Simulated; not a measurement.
# SbSe4Na3, r2SCAN: a self-consistent calculation at fixed positions

Program: an electronic-structure code (development build), plane waves with its own PAW datasets. The cell matches entry 7222865 of the Crystallography Open Database, at 0.995 times its volume per atom.

## Input

Lengths are in Å, energies in eV and positions fractional. Keys for the starting density, mixing and convergence are left out.

```yaml
crystal:
  lattice:
    - [-3.743886, 3.743886, 3.743886]
    - [3.743886, -3.743886, 3.743886]
    - [3.743886, 3.743886, -3.743886]
  atoms:
    - { symbol: Sb, position: [0.0, 0.0, 0.0] }
    - { symbol: Se, position: [0.3804, 0.3804, 0.3804] }
    - { symbol: Se, position: [0.6196, 0.0, 0.0] }
    - { symbol: Se, position: [0.0, 0.0, 0.6196] }
    - { symbol: Se, position: [0.0, 0.6196, 0.0] }
    - { symbol: Na, position: [0.0, 0.5, 0.5] }
    - { symbol: Na, position: [0.5, 0.0, 0.5] }
    - { symbol: Na, position: [0.5, 0.5, 0.0] }
kpoints:
  mp_grid: { grid: [4, 4, 4], shift: [0.5, 0.5, 0.5] }
magnetization:
  spin_polarized: false
scf:
  occupations: { method: fermi_dirac }
  lower_state_search: "off"
hamiltonian:
  pseudopotentials: { kind: paw }
  xc: r2scan
basis:
  ecutwfc: 500
```

## Result

- Free energy: -32884.5279 eV per cell, -4110.5660 eV per atom (its zero depends on the PAW datasets)
- Energy extrapolated to zero smearing: -32884.5279 eV per cell
- Valence electrons: 106
- k-points at the start of the run: 6
- Spin: not polarised

Electrons near each atom are the smooth valence density's integral over a sphere (radii in Å: Sb 1.40, Se 1.40, Na 1.40). The spheres may overlap, only waves up to 11 Å⁻¹ are summed, and the values aren't ionic charges.

| Atom | Electrons |
|---|---|
| Sb 1 | 13.22 |
| Se 2 | 15.05 |
| Se 3 | 15.05 |
| Se 4 | 15.05 |
| Se 5 | 15.05 |
| Na 6 | 8.20 |
| Na 7 | 8.20 |
| Na 8 | 8.20 |

Long-wave Fourier components of the smooth valence density, as its integral over the cell times exp(-iG·r), in electrons:

| h k l | d, Å | Re | Im |
|---|---|---|---|
| 0 0 1 | 5.295 | 11.8 | 0.00 |
| 0 1 0 | 5.295 | 11.8 | 0.00 |
| 0 1 -1 | 5.295 | 11.8 | 0.00 |
| 1 0 0 | 5.295 | 11.8 | 0.00 |
| 1 0 -1 | 5.295 | 11.8 | 0.00 |
| 1 -1 0 | 5.295 | 11.8 | 0.00 |
| 1 -1 -1 | 3.744 | -4.37 | 0.00 |
| 1 1 -1 | 3.744 | -4.37 | 0.00 |
| 1 -1 1 | 3.744 | -4.37 | 0.00 |
| 1 0 -2 | 3.057 | -2.17 | 26.3 |
| 1 -2 0 | 3.057 | -2.17 | 26.3 |
| 2 -1 0 | 3.057 | -2.17 | -26.3 |
| 2 -1 -1 | 3.057 | -2.17 | -26.3 |
| 0 1 1 | 3.057 | -2.17 | 26.3 |

This state isn't known to be the ground state.
